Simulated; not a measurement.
# Cu2Cl2O2, r2SCANh: a self-consistent calculation at fixed positions

Program: an electronic-structure code (development build), plane waves with its own PAW datasets. The cell is a known structure type with other elements put in, at an estimated volume. It was generated, and needn't be a real material.

## Input

Lengths are in Å, energies in eV and positions fractional. Keys for the starting density, mixing and convergence are left out.

```yaml
crystal:
  lattice:
    - [3.73010354, 0.0, 0.0]
    - [0.0, 3.32658343, 0.0]
    - [0.0, 0.0, 7.90309582]
  atoms:
    - { symbol: Cu, position: [0.0, 0.5, 0.122], spin: 1.0 }
    - { symbol: Cu, position: [0.5, 0.0, 0.878], spin: -1.0 }
    - { symbol: Cl, position: [0.0, 0.0, 0.32], spin: 0.0 }
    - { symbol: Cl, position: [0.5, 0.5, 0.68], spin: 0.0 }
    - { symbol: O, position: [0.0, 0.0, 0.935], spin: 0.0 }
    - { symbol: O, position: [0.5, 0.5, 0.065], spin: 0.0 }
kpoints:
  mp_grid: { grid: [3, 3, 1], shift: [0, 0, 0] }
magnetization:
  spin_polarized: true
scf:
  occupations: { method: methfessel_paxton, width: 0.0138 }
hamiltonian:
  pseudopotentials: { kind: paw }
  xc: r2scanh
basis:
  ecutwfc: 500
```

## Result

The hybrid ran on the mesh above. Its free energy and density were then corrected to a 5×5×3 mesh, by adding the change that an r2SCAN run showed between the two meshes.

- Free energy: -16561.5818 eV per cell, -2760.2636 eV per atom (its zero depends on the PAW datasets)
- Valence electrons: 64
- k-points at the start of the run: 4
- Spin: collinear
- Total spin moment of the cell: about 0.0 μB

Electrons near each atom are the smooth valence density's integral over a sphere (radii in Å: Cu 1.40, Cl 1.28, O 0.95). The spheres may overlap, only waves up to 11 Å⁻¹ are summed, and the values aren't ionic charges. The spin moments are the program's own, from other spheres that don't overlap.

| Atom | Electrons | Spin moment, μB |
|---|---|---|
| Cu 1 | 18.88 | 0.93 |
| Cu 2 | 18.88 | -0.93 |
| Cl 3 | 6.21 | 0.26 |
| Cl 4 | 6.21 | -0.26 |
| O 5 | 5.61 | 0.16 |
| O 6 | 5.61 | -0.16 |

Long-wave Fourier components of the smooth valence density, as its integral over the cell times exp(-iG·r), in electrons:

| h k l | d, Å | Re | Im |
|---|---|---|---|
| 0 0 1 | 7.903 | 31.2 | 0.00 |
| 0 0 2 | 3.951 | 2.11 | 0.00 |
| 1 0 1 | 3.373 | 0.00 | -24.3 |
| 1 0 -1 | 3.373 | 0.00 | 24.3 |
| 0 1 1 | 3.066 | 0.00 | 17.1 |
| 0 1 -1 | 3.066 | 0.00 | -17.1 |
| 1 0 2 | 2.712 | 0.00 | -16.9 |
| 1 0 -2 | 2.712 | 0.00 | 16.9 |
| 0 0 3 | 2.634 | -9.76 | 0.00 |
| 0 1 2 | 2.545 | 0.00 | 36.2 |
| 0 1 -2 | 2.545 | 0.00 | -36.2 |
| 1 1 0 | 2.483 | -13.5 | 0.00 |
| 1 -1 0 | 2.483 | -13.5 | 0.00 |
| 1 1 1 | 2.369 | -13.4 | 0.00 |

This state isn't known to be the ground state.
